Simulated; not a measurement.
# Pt2, LDA: a self-consistent calculation at fixed positions

Program: an electronic-structure code (development build), plane waves with its own PAW datasets. The cell is a known structure type with other elements put in, at an estimated volume. It was generated, and needn't be a real material.

## Input

Lengths are in Å, energies in eV and positions fractional. Keys for the starting density, mixing and convergence are left out.

```yaml
crystal:
  lattice:
    - [2.743832, 0.0, 0.0]
    - [-1.371916, 2.37623, 0.0]
    - [0.0, 0.0, 5.093536]
  atoms:
    - { symbol: Pt, position: [0.33333, 0.66667, 0.25] }
    - { symbol: Pt, position: [0.66666, 0.33333, 0.75] }
kpoints:
  mp_grid: { grid: [7, 7, 4], shift: [0.0, 0.0, 0.5] }
magnetization:
  spin_polarized: false
scf:
  occupations: { method: fermi_dirac }
  lower_state_search: "off"
hamiltonian:
  pseudopotentials: { kind: paw }
  xc: lda
basis:
  ecutwfc: 420
```

## Result

- Free energy: -24489.5904 eV per cell, -12244.7952 eV per atom (its zero depends on the PAW datasets)
- Energy extrapolated to zero smearing: -24489.5385 eV per cell
- Valence electrons: 36
- k-points at the start of the run: 16
- Spin: not polarised

Electrons near each atom are the smooth valence density's integral over a sphere (radii in Å: Pt 1.40). The spheres may overlap, only waves up to 11 Å⁻¹ are summed, and the values aren't ionic charges.

| Atom | Electrons |
|---|---|
| Pt 1 | 16.91 |
| Pt 2 | 16.91 |

Long-wave Fourier components of the smooth valence density, as its integral over the cell times exp(-iG·r), in electrons:

| h k l | d, Å | Re | Im |
|---|---|---|---|
| 0 0 2 | 2.547 | -18.0 | 0.00 |
| 0 1 0 | 2.376 | -8.30 | 0.00 |
| 1 0 0 | 2.376 | -8.30 | 0.00 |
| 1 -1 0 | 2.376 | -8.30 | 0.00 |
| 0 1 1 | 2.153 | 12.5 | 0.00 |
| 0 1 -1 | 2.153 | -12.5 | 0.00 |
| 1 0 1 | 2.153 | -12.5 | 0.00 |
| 1 0 -1 | 2.153 | 12.5 | 0.00 |
| 1 -1 1 | 2.153 | 12.5 | 0.00 |
| 1 -1 -1 | 2.153 | -12.5 | 0.00 |
| 0 1 2 | 1.737 | 4.83 | 0.00 |
| 0 1 -2 | 1.737 | 4.83 | 0.00 |
| 1 0 2 | 1.737 | 4.83 | 0.00 |
| 1 0 -2 | 1.737 | 4.83 | 0.00 |

This state isn't known to be the ground state.
